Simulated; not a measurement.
# Ni2La, PBE: a self-consistent calculation at fixed positions

Program: an electronic-structure code (development build), plane waves with its own PAW datasets. The cell is a known structure type with other elements put in, at an estimated volume, with no exact symmetry. It was generated, and needn't be a real material.

## Input

Lengths are in Å, energies in eV and positions fractional. Keys for the starting density, mixing and convergence are left out.

```yaml
crystal:
  lattice:
    - [4.239518, -0.007151, 0.010705]
    - [-2.125952, 3.695943, -0.002851]
    - [0.007878, 0.002126, 3.121614]
  atoms:
    - { symbol: Ni, position: [0.311916, 0.665606, 0.445478], spin: 1.75, spin_axis: [0.0, 0.0, 1.0] }
    - { symbol: Ni, position: [0.641295, 0.335998, 0.545746], spin: 1.75, spin_axis: [0.86603, 0.0, -0.5] }
    - { symbol: La, position: [0.997473, 0.029267, 0.009177] }
kpoints:
  mp_grid: { grid: [5, 5, 6], shift: [0.0, 0.0, 0.0] }
magnetization:
  noncollinear: true
  spin_orbit: false
scf:
  occupations: { method: gaussian, width: 0.1143 }
hamiltonian:
  pseudopotentials: { kind: paw }
  xc: pbe
basis:
  ecutwfc: 420
```

## Result

The moments were held by a constraint that the input above leaves out: spin_locking {"lock_directions": true}.

- Free energy: -17929.5522 eV per cell, -5976.5174 eV per atom (its zero depends on the PAW datasets)
- Energy extrapolated to zero smearing: -17929.5399 eV per cell
- Valence electrons: 47
- k-points at the start of the run: 76
- Spin: spinor wavefunctions, with every site's spin moment under 0.01 μB

Electrons near each atom are the smooth valence density's integral over a sphere (radii in Å: Ni 1.38, La 1.40). The spheres may overlap, only waves up to 11 Å⁻¹ are summed, and the values aren't ionic charges.

| Atom | Electrons |
|---|---|
| Ni 1 | 17.80 |
| Ni 2 | 17.79 |
| La 3 | 8.49 |

Long-wave Fourier components of the smooth valence density, as its integral over the cell times exp(-iG·r), in electrons:

| h k l | d, Å | Re | Im |
|---|---|---|---|
| 0 1 0 | 3.692 | -9.78 | -0.94 |
| 1 -1 0 | 3.682 | -8.71 | -1.07 |
| 1 0 0 | 3.671 | -9.56 | -2.14 |
| 0 0 1 | 3.122 | -22.1 | -0.98 |
| 0 1 1 | 2.385 | 20.3 | -0.17 |
| 1 -1 1 | 2.385 | 19.5 | 3.45 |
| 1 0 1 | 2.384 | 7.62 | 0.81 |
| 0 1 -1 | 2.382 | 7.66 | -0.48 |
| 1 -1 -1 | 2.377 | 6.70 | 1.16 |
| 1 0 -1 | 2.372 | 20.2 | 2.32 |
| 1 -2 0 | 2.132 | 23.4 | 4.09 |
| 1 1 0 | 2.126 | 23.5 | 2.84 |
| 2 -1 0 | 2.120 | 22.6 | 6.83 |
| 0 2 0 | 1.846 | -8.46 | -0.25 |
